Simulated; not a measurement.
# SmO5Ba2Re, PBE: a self-consistent calculation at fixed positions

Program: an electronic-structure code (development build), plane waves with its own PAW datasets. The cell is a crystal's, with a point defect. It was generated, and needn't be a real material.

## Input

Lengths are in Å, energies in eV and positions fractional. Keys for the starting density, mixing and convergence are left out.

```yaml
crystal:
  lattice:
    - [-0.010318, 4.24613, 4.238348]
    - [4.241607, -0.003544, 4.231574]
    - [4.249536, 4.247285, -0.011473]
  atoms:
    - { symbol: Sm, position: [0.527125, 0.476533, 0.509927] }
    - { symbol: O, position: [0.778564, 0.229221, 0.209983] }
    - { symbol: O, position: [0.220306, 0.74566, 0.817497] }
    - { symbol: O, position: [0.780547, 0.273307, 0.744614] }
    - { symbol: O, position: [0.271521, 0.222243, 0.755359] }
    - { symbol: O, position: [0.723147, 0.835374, 0.218957] }
    - { symbol: Ba, position: [0.233093, 0.285964, 0.247607] }
    - { symbol: Ba, position: [0.730864, 0.790639, 0.767743] }
    - { symbol: Re, position: [0.005977, 0.953146, 0.006103] }
kpoints:
  mp_grid: { grid: [4, 4, 4], shift: [0.0, 0.5, 0.5] }
magnetization:
  spin_polarized: false
scf:
  occupations: { method: fermi_dirac }
  lower_state_search: "off"
hamiltonian:
  pseudopotentials: { kind: paw }
  xc: pbe
basis:
  ecutwfc: 420
```

## Result

- Free energy: -33850.7192 eV per cell, -3761.1910 eV per atom (its zero depends on the PAW datasets)
- Energy extrapolated to zero smearing: -33850.3317 eV per cell
- Valence electrons: 81
- k-points at the start of the run: 32
- Spin: not polarised

Electrons near each atom are the smooth valence density's integral over a sphere (radii in Å: Sm 1.40, O 0.95, Ba 1.40, Re 1.40). The spheres may overlap, only waves up to 11 Å⁻¹ are summed, and the values aren't ionic charges.

| Atom | Electrons |
|---|---|
| Sm 1 | 14.04 |
| O 2 | 5.65 |
| O 3 | 5.90 |
| O 4 | 5.68 |
| O 5 | 5.63 |
| O 6 | 5.81 |
| Ba 7 | 7.39 |
| Ba 8 | 7.39 |
| Re 9 | 14.81 |

Long-wave Fourier components of the smooth valence density, as its integral over the cell times exp(-iG·r), in electrons:

| h k l | d, Å | Re | Im |
|---|---|---|---|
| 0 0 1 | 4.912 | 4.79 | 5.41 |
| 1 0 0 | 4.910 | 0.78 | 6.94 |
| 0 1 0 | 4.899 | 2.61 | -4.67 |
| 1 1 1 | 4.894 | 3.06 | 8.51 |
| 0 1 1 | 4.251 | 17.0 | 5.29 |
| 1 0 1 | 4.248 | 25.7 | -3.34 |
| 1 1 0 | 4.241 | 15.9 | 4.69 |
| 1 0 -1 | 3.009 | 11.3 | -0.95 |
| 1 -1 0 | 3.006 | 16.8 | -0.70 |
| 1 1 2 | 3.004 | 20.0 | 0.41 |
| 0 1 -1 | 3.003 | 19.1 | 7.56 |
| 2 1 1 | 3.000 | 19.2 | 1.46 |
| 1 2 1 | 2.996 | 9.49 | 1.32 |
| 1 -1 -1 | 2.566 | -7.23 | 3.44 |

This state isn't known to be the ground state.
